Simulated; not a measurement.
# PbMg2, r2SCAN: a self-consistent calculation at fixed positions

Program: an electronic-structure code (development build), plane waves with its own PAW datasets. The cell matches entry 8101623 of the Crystallography Open Database, at 1.036 times its volume per atom.

## Input

Lengths are in Å, energies in eV and positions fractional. Keys for the starting density, mixing and convergence are left out.

```yaml
crystal:
  lattice:
    - [0.0, 3.44750467, 3.44750467]
    - [3.44750467, 0.0, 3.44750467]
    - [3.44750467, 3.44750467, 0.0]
  atoms:
    - { symbol: Pb, position: [0.0, 0.0, 0.0] }
    - { symbol: Mg, position: [0.25, 0.25, 0.25] }
    - { symbol: Mg, position: [0.75, 0.75, 0.75] }
kpoints:
  mp_grid: { grid: [5, 5, 5], shift: [0.0, 0.0, 0.0] }
magnetization:
  spin_polarized: false
scf:
  occupations: { method: fermi_dirac }
  lower_state_search: "off"
hamiltonian:
  pseudopotentials: { kind: paw }
  xc: r2scan
basis:
  ecutwfc: 500
```

## Result

- Free energy: -15774.1128 eV per cell, -5258.0376 eV per atom (its zero depends on the PAW datasets)
- Energy extrapolated to zero smearing: -15774.1074 eV per cell
- Valence electrons: 34
- k-points at the start of the run: 10
- Spin: not polarised

Electrons near each atom are the smooth valence density's integral over a sphere (radii in Å: Pb 1.40, Mg 1.40). The spheres may overlap, only waves up to 11 Å⁻¹ are summed, and the values aren't ionic charges.

| Atom | Electrons |
|---|---|
| Pb 1 | 12.28 |
| Mg 2 | 8.79 |
| Mg 3 | 8.79 |

Long-wave Fourier components of the smooth valence density, as its integral over the cell times exp(-iG·r), in electrons:

| h k l | d, Å | Re | Im |
|---|---|---|---|
| 0 0 1 | 3.981 | 9.69 | 0.00 |
| 0 1 0 | 3.981 | 9.69 | 0.00 |
| 1 0 0 | 3.981 | 9.69 | 0.00 |
| 1 1 1 | 3.981 | 9.69 | 0.00 |
| 0 1 1 | 3.447 | -6.27 | 0.00 |
| 1 0 1 | 3.447 | -6.27 | 0.00 |
| 1 1 0 | 3.447 | -6.27 | 0.00 |
| 0 1 -1 | 2.438 | 18.5 | 0.00 |
| 1 0 -1 | 2.438 | 18.5 | 0.00 |
| 1 1 2 | 2.438 | 18.5 | 0.00 |
| 1 -1 0 | 2.438 | 18.5 | 0.00 |
| 1 2 1 | 2.438 | 18.5 | 0.00 |
| 2 1 1 | 2.438 | 18.5 | 0.00 |
| 0 1 2 | 2.079 | 4.40 | 0.00 |

This state isn't known to be the ground state.
